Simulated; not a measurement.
# Tl2YCl6Na, r2SCAN: a self-consistent calculation at fixed positions

Program: an electronic-structure code (development build), plane waves with its own PAW datasets. The cell is a known structure type with other elements put in, at an estimated volume. It was generated, and needn't be a real material.

## Input

Lengths are in Å, energies in eV and positions fractional. Keys for the starting density, mixing and convergence are left out.

```yaml
crystal:
  lattice:
    - [0.0, 5.113679, 5.113679]
    - [5.113679, 0.0, 5.113679]
    - [5.113679, 5.113679, 0.0]
  atoms:
    - { symbol: Tl, position: [0.25, 0.25, 0.25] }
    - { symbol: Tl, position: [0.75, 0.75, 0.75] }
    - { symbol: "Y", position: [0.0, 0.0, 0.0] }
    - { symbol: Cl, position: [0.7561, 0.2439, 0.2439] }
    - { symbol: Cl, position: [0.2439, 0.7561, 0.2439] }
    - { symbol: Cl, position: [0.2439, 0.7561, 0.7561] }
    - { symbol: Cl, position: [0.7561, 0.2439, 0.7561] }
    - { symbol: Cl, position: [0.2439, 0.2439, 0.7561] }
    - { symbol: Cl, position: [0.7561, 0.7561, 0.2439] }
    - { symbol: Na, position: [0.5, 0.5, 0.5] }
kpoints:
  mp_grid: { grid: [3, 3, 3], shift: [0.0, 0.0, 0.0] }
magnetization:
  spin_polarized: false
scf:
  occupations: { method: fermi_dirac }
  lower_state_search: "off"
hamiltonian:
  pseudopotentials: { kind: paw }
  xc: r2scan
basis:
  ecutwfc: 500
```

## Result

- Free energy: -34785.7324 eV per cell, -3478.5732 eV per atom (its zero depends on the PAW datasets)
- Energy extrapolated to zero smearing: -34785.7324 eV per cell
- Valence electrons: 88
- k-points at the start of the run: 4
- Spin: not polarised

Electrons near each atom are the smooth valence density's integral over a sphere (radii in Å: Tl 1.40, Y 1.40, Cl 1.28, Na 1.40). The spheres may overlap, only waves up to 11 Å⁻¹ are summed, and the values aren't ionic charges.

| Atom | Electrons |
|---|---|
| Tl 1 | 11.07 |
| Tl 2 | 11.07 |
| Y 3 | 9.10 |
| Cl 4 | 6.30 |
| Cl 5 | 6.30 |
| Cl 6 | 6.30 |
| Cl 7 | 6.30 |
| Cl 8 | 6.30 |
| Cl 9 | 6.30 |
| Na 10 | 8.43 |

Long-wave Fourier components of the smooth valence density, as its integral over the cell times exp(-iG·r), in electrons:

| h k l | d, Å | Re | Im |
|---|---|---|---|
| 0 0 1 | 5.905 | 1.91 | 0.00 |
| 0 1 0 | 5.905 | 1.91 | 0.00 |
| 1 0 0 | 5.905 | 1.91 | 0.00 |
| 1 1 1 | 5.905 | 1.91 | 0.00 |
| 0 1 1 | 5.114 | 7.02 | 0.00 |
| 1 0 1 | 5.114 | 7.02 | 0.00 |
| 1 1 0 | 5.114 | 7.02 | 0.00 |
| 0 1 -1 | 3.616 | 20.9 | 0.00 |
| 1 0 -1 | 3.616 | 20.9 | 0.00 |
| 1 1 2 | 3.616 | 20.9 | 0.00 |
| 1 2 1 | 3.616 | 20.9 | 0.00 |
| 1 -1 0 | 3.616 | 20.9 | 0.00 |
| 2 1 1 | 3.616 | 20.9 | 0.00 |
| 0 1 2 | 3.084 | -1.62 | 0.00 |

This state isn't known to be the ground state.
